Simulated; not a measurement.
# La4Ni4O12, PBE +U: a self-consistent calculation at fixed positions

Program: an electronic-structure code (development build), plane waves with its own PAW datasets. The cell matches entry 1000308 of the Crystallography Open Database, at 0.997 times its volume per atom.

## Input

Lengths are in Å, energies in eV and positions fractional. Keys for the starting density, mixing and convergence are left out.

```yaml
crystal:
  lattice:
    - [2.72419688, 1.57281595, 4.36304095]
    - [-5.44839376, 3.14563191, 8.7260819]
    - [0.0, -3.14563191, 4.36304095]
  atoms:
    - { symbol: La, position: [0.25, 0.125, 0.25], spin: 0.0 }
    - { symbol: La, position: [0.25, 0.625, 0.25], spin: 0.0 }
    - { symbol: La, position: [0.75, 0.375, 0.75], spin: 0.0 }
    - { symbol: La, position: [0.75, 0.875, 0.75], spin: 0.0 }
    - { symbol: Ni, position: [0.0, 0.0, 0.0], spin: 2.0 }
    - { symbol: Ni, position: [0.0, 0.5, 0.0], spin: 2.0 }
    - { symbol: Ni, position: [0.5, 0.25, 0.5], spin: 2.0 }
    - { symbol: Ni, position: [0.5, 0.75, 0.5], spin: -2.0 }
    - { symbol: O, position: [0.7968, 0.3516, 0.25], spin: 0.0 }
    - { symbol: O, position: [0.7968, 0.8516, 0.25], spin: 0.0 }
    - { symbol: O, position: [0.25, 0.3984, 0.7032], spin: 0.0 }
    - { symbol: O, position: [0.25, 0.8984, 0.7032], spin: 0.0 }
    - { symbol: O, position: [0.7032, 0.125, 0.7968], spin: 0.0 }
    - { symbol: O, position: [0.7032, 0.625, 0.7968], spin: 0.0 }
    - { symbol: O, position: [0.2032, 0.1484, 0.75], spin: 0.0 }
    - { symbol: O, position: [0.2032, 0.6484, 0.75], spin: 0.0 }
    - { symbol: O, position: [0.75, 0.1016, 0.2968], spin: 0.0 }
    - { symbol: O, position: [0.75, 0.6016, 0.2968], spin: 0.0 }
    - { symbol: O, position: [0.2968, 0.375, 0.2032], spin: 0.0 }
    - { symbol: O, position: [0.2968, 0.875, 0.2032], spin: 0.0 }
kpoints:
  mp_grid: { grid: [4, 2, 4], shift: [0.5, 0.5, 0.5] }
magnetization:
  spin_polarized: true
scf:
  occupations: { method: fermi_dirac }
hamiltonian:
  pseudopotentials: { kind: paw }
  xc: pbe
  hubbard:
    projectors: all-electron-ortho-atomic
    sites: [{ species: Ni, l: d, u_eff: 1.34 }]
basis:
  ecutwfc: 420
```

## Result

- Free energy: -55179.1687 eV per cell, -2758.9584 eV per atom (its zero depends on the PAW datasets)
- Energy extrapolated to zero smearing: -55179.1200 eV per cell
- Valence electrons: 188
- k-points at the start of the run: 16
- Spin: collinear
- Total spin moment of the cell: about 0.0 μB

Electrons near each atom are the smooth valence density's integral over a sphere (radii in Å: La 1.40, Ni 1.38, O 0.95). The spheres may overlap, only waves up to 11 Å⁻¹ are summed, and the values aren't ionic charges. The spin moments are the program's own, from other spheres that don't overlap.

| Atom | Electrons | Spin moment, μB |
|---|---|---|
| La 1 | 8.17 | 0.00 |
| La 2 | 8.17 | 0.00 |
| La 3 | 8.17 | 0.00 |
| La 4 | 8.17 | 0.00 |
| Ni 5 | 18.64 | 0.00 |
| Ni 6 | 18.64 | 0.00 |
| Ni 7 | 18.62 | 0.89 |
| Ni 8 | 18.62 | -0.89 |
| O 9 | 5.68 | -0.02 |
| O 10 | 5.68 | 0.02 |
| O 11 | 5.68 | -0.03 |
| O 12 | 5.68 | 0.03 |
| O 13 | 5.68 | -0.02 |
| O 14 | 5.68 | 0.02 |
| O 15 | 5.68 | -0.02 |
| O 16 | 5.68 | 0.02 |
| O 17 | 5.68 | -0.03 |
| O 18 | 5.68 | 0.03 |
| O 19 | 5.68 | -0.02 |
| O 20 | 5.68 | 0.02 |

Long-wave Fourier components of the smooth valence density, as its integral over the cell times exp(-iG·r), in electrons:

| h k l | d, Å | Re | Im |
|---|---|---|---|
| 1 2 0 | 3.827 | 55.0 | 0.00 |
| 1 0 1 | 3.827 | 55.0 | 0.00 |
| 0 2 1 | 3.827 | 55.0 | 0.00 |
| 0 2 -1 | 2.724 | 46.4 | 0.00 |
| 1 0 -1 | 2.724 | 46.4 | 0.00 |
| 1 -2 0 | 2.724 | 46.4 | 0.00 |
| 1 2 2 | 2.689 | 48.7 | 0.00 |
| 1 4 1 | 2.689 | 48.7 | 0.00 |
| 2 2 1 | 2.689 | 48.7 | 0.00 |
| 1 2 -1 | 2.322 | -0.02 | 0.00 |
| 1 -2 1 | 2.322 | -0.02 | 0.00 |
| 1 -2 -1 | 2.322 | -0.02 | 0.00 |
| 1 0 2 | 2.311 | -16.5 | 0.00 |
| 1 4 0 | 2.311 | 16.5 | 0.00 |

This state isn't known to be the ground state.
